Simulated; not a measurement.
# PbI2F2, r2SCAN: a self-consistent calculation at fixed positions

Program: an electronic-structure code (development build), plane waves with its own PAW datasets. The cell is a crystal's, with a point defect. It was generated, and needn't be a real material.

## Input

Lengths are in Å, energies in eV and positions fractional. Keys for the starting density, mixing and convergence are left out.

```yaml
crystal:
  lattice:
    - [4.204183, 0.039789, 0.085575]
    - [0.039789, 4.328348, -0.053068]
    - [0.177718, -0.110208, 9.242165]
  atoms:
    - { symbol: Pb, position: [0.766838, 0.753452, 0.842988] }
    - { symbol: I, position: [0.265195, 0.242086, 0.663286] }
    - { symbol: I, position: [0.740814, 0.737067, 0.329654] }
    - { symbol: F, position: [0.754977, 0.258157, 0.998022] }
    - { symbol: F, position: [0.265789, 0.73527, 0.00595] }
kpoints:
  mp_grid: { grid: [4, 4, 2], shift: [0.5, 0.5, 0.0] }
magnetization:
  spin_polarized: false
scf:
  occupations: { method: fermi_dirac }
  lower_state_search: "off"
hamiltonian:
  pseudopotentials: { kind: paw }
  xc: r2scan
basis:
  ecutwfc: 500
```

## Result

- Free energy: -28594.5931 eV per cell, -5718.9186 eV per atom (its zero depends on the PAW datasets)
- Energy extrapolated to zero smearing: -28594.4451 eV per cell
- Valence electrons: 62
- k-points at the start of the run: 16
- Spin: not polarised

Electrons near each atom are the smooth valence density's integral over a sphere (radii in Å: Pb 1.40, I 1.40, F 0.96). The spheres may overlap, only waves up to 11 Å⁻¹ are summed, and the values aren't ionic charges.

| Atom | Electrons |
|---|---|
| Pb 1 | 11.64 |
| I 2 | 15.00 |
| I 3 | 14.78 |
| F 4 | 6.59 |
| F 5 | 6.59 |

Long-wave Fourier components of the smooth valence density, as its integral over the cell times exp(-iG·r), in electrons:

| h k l | d, Å | Re | Im |
|---|---|---|---|
| 0 0 1 | 9.235 | 5.06 | 10.1 |
| 0 0 2 | 4.617 | -4.33 | 8.27 |
| 0 1 0 | 4.327 | -1.09 | 9.51 |
| 1 0 0 | 4.201 | -1.35 | 9.44 |
| 0 1 -1 | 3.956 | -14.3 | 3.92 |
| 1 0 1 | 3.883 | 14.0 | 5.87 |
| 0 1 1 | 3.881 | 12.9 | 6.96 |
| 1 0 -1 | 3.768 | -11.7 | 4.83 |
| 0 1 -2 | 3.197 | 24.3 | -2.94 |
| 1 0 2 | 3.171 | -25.8 | -2.70 |
| 0 1 2 | 3.119 | -25.1 | -4.87 |
| 0 0 3 | 3.078 | 24.1 | 2.09 |
| 1 0 -2 | 3.047 | 25.1 | -4.90 |
| 1 1 0 | 3.044 | -16.6 | -0.48 |

This state isn't known to be the ground state.
